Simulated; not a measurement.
# Pt2, r2SCAN: a self-consistent calculation at fixed positions

Program: an electronic-structure code (development build), plane waves with its own PAW datasets. The cell is a known structure type with other elements put in, then strained and with its atoms displaced. It was generated, and needn't be a real material.

## Input

Lengths are in Å, energies in eV and positions fractional. Keys for the starting density, mixing and convergence are left out.

```yaml
crystal:
  lattice:
    - [3.344574, 0.026749, -0.018958]
    - [0.026749, 3.239167, 0.026446]
    - [-0.03286, 0.045839, 5.70867]
  atoms:
    - { symbol: Pt, position: [0.094942, 0.029183, 0.997118] }
    - { symbol: Pt, position: [0.579221, 0.466407, 0.509638] }
kpoints:
  mp_grid: { grid: [5, 6, 3], shift: [0.5, 0.5, 0.0] }
magnetization:
  spin_polarized: false
scf:
  occupations: { method: fermi_dirac }
  lower_state_search: "off"
hamiltonian:
  pseudopotentials: { kind: paw }
  xc: r2scan
basis:
  ecutwfc: 500
```

## Result

- Free energy: -25068.1778 eV per cell, -12534.0889 eV per atom (its zero depends on the PAW datasets)
- Energy extrapolated to zero smearing: -25068.0847 eV per cell
- Valence electrons: 36
- k-points at the start of the run: 45
- Spin: not polarised

Electrons near each atom are the smooth valence density's integral over a sphere (radii in Å: Pt 1.40). The spheres may overlap, only waves up to 11 Å⁻¹ are summed, and the values aren't ionic charges.

| Atom | Electrons |
|---|---|
| Pt 1 | 16.39 |
| Pt 2 | 16.39 |

Long-wave Fourier components of the smooth valence density, as its integral over the cell times exp(-iG·r), in electrons:

| h k l | d, Å | Re | Im |
|---|---|---|---|
| 0 0 1 | 5.708 | 0.03 | 1.22 |
| 1 0 0 | 3.344 | -0.61 | -1.00 |
| 0 1 0 | 3.239 | 0.06 | -4.55 |
| 1 0 -1 | 2.900 | 18.0 | -10.5 |
| 1 0 1 | 2.871 | 17.5 | -11.1 |
| 0 0 2 | 2.854 | 20.6 | -0.87 |
| 0 1 1 | 2.837 | 20.3 | -0.15 |
| 0 1 -1 | 2.797 | 19.7 | 0.69 |
| 1 1 0 | 2.346 | 13.8 | -8.13 |
| 1 -1 0 | 2.308 | 13.5 | -8.49 |
| 1 0 -2 | 2.183 | -0.92 | -1.66 |
| 1 1 1 | 2.172 | -1.61 | -2.59 |
| 1 1 -1 | 2.167 | -2.04 | -3.63 |
| 0 1 2 | 2.159 | -0.05 | -1.71 |

This state isn't known to be the ground state.
